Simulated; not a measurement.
# ZnI2, PBE: a self-consistent calculation at fixed positions

Program: an electronic-structure code (development build), plane waves with its own PAW datasets. The cell is a known structure type with other elements put in, at an estimated volume. It was generated, and needn't be a real material.

## Input

Lengths are in Å, energies in eV and positions fractional. Keys for the starting density, mixing and convergence are left out.

```yaml
crystal:
  lattice:
    - [4.199286, 0.0, 0.0]
    - [-2.099643, 3.636693, 0.0]
    - [0.0, 0.0, 6.884406]
  atoms:
    - { symbol: Zn, position: [0.0, 0.0, 0.0] }
    - { symbol: I, position: [0.33333, 0.66667, 0.25] }
    - { symbol: I, position: [0.66667, 0.33333, 0.75] }
kpoints:
  mp_grid: { grid: [5, 5, 3], shift: [0.0, 0.0, 0.5] }
magnetization:
  spin_polarized: false
scf:
  occupations: { method: fermi_dirac }
  lower_state_search: "off"
hamiltonian:
  pseudopotentials: { kind: paw }
  xc: pbe
basis:
  ecutwfc: 420
```

## Result

- Free energy: -18346.1521 eV per cell, -6115.3840 eV per atom (its zero depends on the PAW datasets)
- Energy extrapolated to zero smearing: -18346.1520 eV per cell
- Valence electrons: 46
- k-points at the start of the run: 12
- Spin: not polarised

Electrons near each atom are the smooth valence density's integral over a sphere (radii in Å: Zn 1.40, I 1.40). The spheres may overlap, only waves up to 11 Å⁻¹ are summed, and the values aren't ionic charges.

| Atom | Electrons |
|---|---|
| Zn 1 | 10.80 |
| I 2 | 15.03 |
| I 3 | 15.03 |

Long-wave Fourier components of the smooth valence density, as the integral over the cell of the density times exp(-iG·r), in electrons:

| h k l | d, Å | Re | Im |
|---|---|---|---|
| 0 0 1 | 6.884 | 11.0 | 0.00 |
| 0 1 0 | 3.637 | -2.55 | 0.00 |
| 1 0 0 | 3.637 | -2.55 | 0.00 |
| 1 -1 0 | 3.637 | -2.55 | 0.00 |
| 0 0 2 | 3.442 | -13.6 | 0.00 |
| 0 1 1 | 3.216 | 27.2 | 0.00 |
| 0 1 -1 | 3.216 | -9.91 | 0.00 |
| 1 0 1 | 3.216 | -9.91 | 0.00 |
| 1 0 -1 | 3.216 | 27.2 | 0.00 |
| 1 -1 1 | 3.216 | 27.2 | 0.00 |
| 1 -1 -1 | 3.216 | -9.91 | 0.00 |
| 0 1 2 | 2.500 | 16.0 | 0.00 |
| 0 1 -2 | 2.500 | 15.9 | 0.00 |
| 1 0 2 | 2.500 | 15.9 | 0.00 |

This state isn't known to be the ground state.
